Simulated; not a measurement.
# Sc10Pb6, r2SCAN: a self-consistent calculation at fixed positions

Program: an electronic-structure code (development build), plane waves with its own PAW datasets. The cell matches entry 2310215 of the Crystallography Open Database, at 0.998 times its volume per atom.

## Input

Lengths are in Å, energies in eV and positions fractional. Keys for the starting density, mixing and convergence are left out.

```yaml
crystal:
  lattice:
    - [8.461559, 0.0, 0.0]
    - [-4.230779, 7.327928, 0.0]
    - [0.0, 0.0, 6.154043]
  atoms:
    - { symbol: Sc, position: [0.3333, 0.6667, 0.0] }
    - { symbol: Sc, position: [0.6666, 0.3333, 0.5] }
    - { symbol: Sc, position: [0.6667, 0.3333, 0.0] }
    - { symbol: Sc, position: [0.3334, 0.6667, 0.5] }
    - { symbol: Pb, position: [0.606, 0.0, 0.25] }
    - { symbol: Pb, position: [0.606, 0.606, 0.75] }
    - { symbol: Pb, position: [0.0, 0.606, 0.25] }
    - { symbol: Pb, position: [0.394, 0.0, 0.75] }
    - { symbol: Pb, position: [0.394, 0.394, 0.25] }
    - { symbol: Pb, position: [0.0, 0.394, 0.75] }
    - { symbol: Sc, position: [0.24, 0.0, 0.25] }
    - { symbol: Sc, position: [0.24, 0.24, 0.75] }
    - { symbol: Sc, position: [0.0, 0.24, 0.25] }
    - { symbol: Sc, position: [0.76, 0.0, 0.75] }
    - { symbol: Sc, position: [0.76, 0.76, 0.25] }
    - { symbol: Sc, position: [0.0, 0.76, 0.75] }
kpoints:
  mp_grid: { grid: [3, 3, 3], shift: [0.0, 0.0, 0.0] }
magnetization:
  spin_polarized: false
scf:
  occupations: { method: fermi_dirac, width: 0.0315 }
  lower_state_search: "off"
hamiltonian:
  pseudopotentials: { kind: paw }
  xc: r2scan
basis:
  ecutwfc: 500
```

## Result

- Free energy: -92940.7374 eV per cell, -5808.7961 eV per atom (its zero depends on the PAW datasets)
- Energy extrapolated to zero smearing: -92940.7236 eV per cell
- Valence electrons: 194
- k-points at the start of the run: 10
- Spin: not polarised

Electrons near each atom are the smooth valence density's integral over a sphere (radii in Å: Sc 1.40, Pb 1.40). The spheres may overlap, only waves up to 11 Å⁻¹ are summed, and the values aren't ionic charges.

| Atom | Electrons |
|---|---|
| Sc 1 | 9.52 |
| Sc 2 | 9.52 |
| Sc 3 | 9.52 |
| Sc 4 | 9.52 |
| Pb 5 | 12.35 |
| Pb 6 | 12.35 |
| Pb 7 | 12.35 |
| Pb 8 | 12.35 |
| Pb 9 | 12.35 |
| Pb 10 | 12.35 |
| Sc 11 | 9.37 |
| Sc 12 | 9.37 |
| Sc 13 | 9.37 |
| Sc 14 | 9.37 |
| Sc 15 | 9.37 |
| Sc 16 | 9.37 |

Long-wave Fourier components of the smooth valence density, as its integral over the cell times exp(-iG·r), in electrons:

| h k l | d, Å | Re | Im |
|---|---|---|---|
| 0 1 0 | 7.328 | -11.7 | 0.00 |
| 1 -1 0 | 7.328 | -11.7 | 0.00 |
| 1 0 0 | 7.328 | -11.7 | 0.00 |
| 1 1 0 | 4.231 | -8.46 | 0.00 |
| 1 -2 0 | 4.231 | -8.46 | 0.00 |
| 2 -1 0 | 4.231 | -8.46 | 0.00 |
| 0 2 0 | 3.664 | -2.26 | 0.00 |
| 2 -2 0 | 3.664 | -2.24 | 0.00 |
| 2 0 0 | 3.664 | -2.24 | 0.00 |
| 1 1 1 | 3.486 | 12.1 | 0.00 |
| 1 1 -1 | 3.486 | -12.1 | 0.00 |
| 1 -2 1 | 3.486 | 12.1 | 0.00 |
| 1 -2 -1 | 3.486 | -12.1 | 0.00 |
| 2 -1 1 | 3.486 | -12.1 | 0.00 |

This state isn't known to be the ground state.
